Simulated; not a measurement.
# Yb2Ge4Al4, PBE: a self-consistent calculation at fixed positions

Program: an electronic-structure code (development build), plane waves with its own PAW datasets. The cell is strained, with displaced atoms. It was generated, and needn't be a real material.

## Input

Lengths are in Å, energies in eV and positions fractional. Keys for the starting density, mixing and convergence are left out.

```yaml
crystal:
  lattice:
    - [6.340959, 3.601461, 0.092159]
    - [-2.092653, 3.565087, 0.041657]
    - [2.166867, 3.6893, 7.514313]
  atoms:
    - { symbol: Yb, position: [0.005566, 0.980027, 0.99892] }
    - { symbol: Yb, position: [0.489296, 0.490457, 0.002152] }
    - { symbol: Ge, position: [0.050807, 0.371967, 0.257883] }
    - { symbol: Ge, position: [0.550909, 0.874172, 0.242852] }
    - { symbol: Ge, position: [0.45396, 0.111268, 0.742349] }
    - { symbol: Ge, position: [0.960351, 0.637596, 0.73062] }
    - { symbol: Al, position: [0.349268, 0.703005, 0.635255] }
    - { symbol: Al, position: [0.846659, 0.189161, 0.634194] }
    - { symbol: Al, position: [0.145736, 0.806981, 0.358593] }
    - { symbol: Al, position: [0.652974, 0.311786, 0.367974] }
kpoints:
  mp_grid: { grid: [3, 5, 3], shift: [0.0, 0.0, 0.5] }
magnetization:
  spin_polarized: false
scf:
  occupations: { method: fermi_dirac }
  lower_state_search: "off"
hamiltonian:
  pseudopotentials: { kind: paw }
  xc: pbe
basis:
  ecutwfc: 420
```

## Result

- Free energy: -46923.3193 eV per cell, -4692.3319 eV per atom (its zero depends on the PAW datasets)
- Energy extrapolated to zero smearing: -46923.2228 eV per cell
- Valence electrons: 116
- k-points at the start of the run: 23
- Spin: not polarised

Electrons near each atom are the smooth valence density's integral over a sphere (radii in Å: Yb 1.40, Ge 1.40, Al 1.40). The spheres may overlap, only waves up to 11 Å⁻¹ are summed, and the values aren't ionic charges.

| Atom | Electrons |
|---|---|
| Yb 1 | 22.02 |
| Yb 2 | 22.03 |
| Ge 3 | 13.21 |
| Ge 4 | 13.08 |
| Ge 5 | 13.18 |
| Ge 6 | 13.15 |
| Al 7 | 2.05 |
| Al 8 | 2.07 |
| Al 9 | 2.08 |
| Al 10 | 2.01 |

Long-wave Fourier components of the smooth valence density, as its integral over the cell times exp(-iG·r), in electrons:

| h k l | d, Å | Re | Im |
|---|---|---|---|
| 0 0 1 | 7.445 | 36.0 | -0.28 |
| 1 0 1 | 6.613 | -1.54 | -1.81 |
| 1 0 0 | 6.484 | 0.23 | -2.63 |
| 1 0 2 | 4.151 | 1.10 | -0.11 |
| 1 0 -1 | 4.056 | -2.21 | -2.23 |
| 0 1 1 | 4.003 | -0.32 | 3.04 |
| 0 1 0 | 3.962 | 1.35 | 2.48 |
| 0 0 2 | 3.722 | -7.00 | -3.84 |
| 2 0 1 | 3.645 | 8.83 | 1.26 |
| 1 -1 0 | 3.618 | 13.9 | -2.11 |
| 1 1 1 | 3.573 | 15.8 | 3.39 |
| 2 0 2 | 3.306 | 5.34 | -0.13 |
| 1 -1 -1 | 3.260 | 1.74 | 0.16 |
| 1 1 2 | 3.259 | 70.4 | 5.92 |

This state isn't known to be the ground state.
